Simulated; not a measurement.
# Au2Sb4La2, a composed functional: a self-consistent calculation at fixed positions

Program: an electronic-structure code (development build), plane waves with its own PAW datasets. The cell is strained, with displaced atoms. It was generated, and needn't be a real material.

## Input

Lengths are in Å, energies in eV and positions fractional. Keys for the starting density, mixing and convergence are left out.

```yaml
crystal:
  lattice:
    - [4.368248, 0.099563, -0.027452]
    - [0.099563, 4.673817, 0.066019]
    - [-0.064558, 0.155255, 10.502841]
  atoms:
    - { symbol: Au, position: [0.7382, 0.276123, 0.031847] }
    - { symbol: Au, position: [0.206769, 0.746654, 0.981735] }
    - { symbol: Sb, position: [0.222714, 0.218013, 0.163457] }
    - { symbol: Sb, position: [0.731974, 0.734573, 0.845488] }
    - { symbol: La, position: [0.267705, 0.241487, 0.786725] }
    - { symbol: La, position: [0.847734, 0.797197, 0.238466] }
    - { symbol: Sb, position: [0.719422, 0.194251, 0.514375] }
    - { symbol: Sb, position: [0.274725, 0.730702, 0.510541] }
kpoints:
  mp_grid: { grid: [3, 3, 1], shift: [0, 0, 0] }
magnetization:
  spin_polarized: false
scf:
  occupations: { method: gaussian, width: 0.0104 }
hamiltonian:
  pseudopotentials: { kind: paw }
  xc:
    exchange: hjs_pbesol
    correlation: pbesol
    exx: { coeff: 0.321, omega: 0.193 }
basis:
  ecutwfc: 420
```

## Result

The hybrid ran on the mesh above. Its free energy and density were then corrected to a 4×4×2 mesh, by adding the change that a PBEsol run showed between the two meshes.

- Free energy: -64275.9384 eV per cell, -8034.4923 eV per atom (its zero depends on the PAW datasets)
- Valence electrons: 120
- k-points at the start of the run: 5
- Spin: not polarised

Electrons near each atom are the smooth valence density's integral over a sphere (radii in Å: Au 1.40, Sb 1.40, La 1.40). The spheres may overlap, only waves up to 11 Å⁻¹ are summed, and the values aren't ionic charges.

| Atom | Electrons |
|---|---|
| Au 1 | 18.07 |
| Au 2 | 18.08 |
| Sb 3 | 13.44 |
| Sb 4 | 13.35 |
| La 5 | 8.14 |
| La 6 | 8.23 |
| Sb 7 | 13.01 |
| Sb 8 | 13.01 |

Long-wave Fourier components of the smooth valence density, as its integral over the cell times exp(-iG·r), in electrons:

| h k l | d, Å | Re | Im |
|---|---|---|---|
| 0 0 1 | 10.499 | 25.9 | 0.03 |
| 0 0 2 | 5.250 | 30.3 | -3.59 |
| 0 1 0 | 4.669 | 3.41 | 0.72 |
| 1 0 0 | 4.365 | 2.66 | -0.58 |
| 0 1 1 | 4.313 | -15.4 | -4.35 |
| 0 1 -1 | 4.220 | 6.69 | 3.08 |
| 1 0 -1 | 4.050 | 10.5 | 6.34 |
| 1 0 1 | 4.011 | 3.35 | -6.39 |
| 0 1 2 | 3.541 | -26.0 | -0.31 |
| 0 0 3 | 3.500 | -20.0 | 4.29 |
| 0 1 -2 | 3.439 | 20.9 | 4.55 |
| 1 0 -2 | 3.378 | 3.03 | 2.43 |
| 1 0 2 | 3.334 | -9.80 | -0.54 |
| 1 1 0 | 3.261 | 16.9 | 5.47 |

This state isn't known to be the ground state.
